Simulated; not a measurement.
# Cd6Y2, PBE with spin-orbit coupling: a self-consistent calculation at fixed positions

Program: an electronic-structure code (development build), plane waves with its own PAW datasets. The cell is a crystal's, with a point defect. It was generated, and needn't be a real material.

## Input

Lengths are in Å, energies in eV and positions fractional. Keys for the starting density, mixing and convergence are left out.

```yaml
crystal:
  lattice:
    - [3.588629, 5.504639, 0.043212]
    - [3.488644, -5.439811, -0.029946]
    - [-0.009109, -0.032572, -4.915023]
  atoms:
    - { symbol: Cd, position: [0.789063, 0.177059, 0.762734] }
    - { symbol: Cd, position: [0.185823, 0.787785, 0.254202] }
    - { symbol: "Y", position: [0.317836, 0.640769, 0.756155] }
    - { symbol: Cd, position: [0.608894, 0.364824, 0.242516] }
    - { symbol: Cd, position: [0.282904, 0.122377, 0.758533] }
    - { symbol: Cd, position: [0.685414, 0.878182, 0.231341] }
    - { symbol: Cd, position: [0.12371, 0.314446, 0.286237] }
    - { symbol: "Y", position: [0.896301, 0.68847, 0.81376] }
kpoints:
  mp_grid: { grid: [3, 3, 4], shift: [0.5, 0.0, 0.0] }
magnetization:
  noncollinear: true
  spin_orbit: true
scf:
  occupations: { method: fermi_dirac }
hamiltonian:
  pseudopotentials: { kind: paw_fr }
  xc: pbe
basis:
  ecutwfc: 420
```

## Result

- Free energy: -57241.7029 eV per cell, -7155.2129 eV per atom (its zero depends on the PAW datasets)
- Energy extrapolated to zero smearing: -57241.6089 eV per cell
- Valence electrons: 142
- k-points at the start of the run: 19
- Spin: spinor wavefunctions, with every site's spin moment under 0.01 μB

Electrons near each atom are the smooth valence density's integral over a sphere (radii in Å: Cd 1.40, Y 1.40). The spheres may overlap, only waves up to 11 Å⁻¹ are summed, and the values aren't ionic charges.

| Atom | Electrons |
|---|---|
| Cd 1 | 18.75 |
| Cd 2 | 18.94 |
| Y 3 | 8.98 |
| Cd 4 | 18.69 |
| Cd 5 | 18.78 |
| Cd 6 | 18.77 |
| Cd 7 | 18.75 |
| Y 8 | 9.02 |

Long-wave Fourier components of the smooth valence density, as the integral over the cell of the density times exp(-iG·r), in electrons:

| h k l | d, Å | Re | Im |
|---|---|---|---|
| 1 0 0 | 5.992 | 2.92 | -4.11 |
| 0 1 0 | 5.893 | 10.1 | -13.5 |
| 1 -1 0 | 5.471 | -6.45 | 0.65 |
| 0 0 1 | 4.915 | 4.23 | -18.1 |
| 1 0 -1 | 3.819 | -3.44 | 2.73 |
| 0 1 1 | 3.782 | 16.0 | 17.3 |
| 1 0 1 | 3.781 | -0.23 | 10.6 |
| 0 1 -1 | 3.767 | -11.8 | -8.38 |
| 1 -1 -1 | 3.680 | -6.89 | -0.22 |
| 1 -1 1 | 3.632 | 6.39 | -7.96 |
| 1 1 0 | 3.538 | 4.77 | 4.59 |
| 2 -1 0 | 3.267 | -19.7 | 7.12 |
| 1 -2 0 | 3.218 | -1.34 | 14.8 |
| 2 0 0 | 2.996 | -41.9 | -25.5 |

This state isn't known to be the ground state.
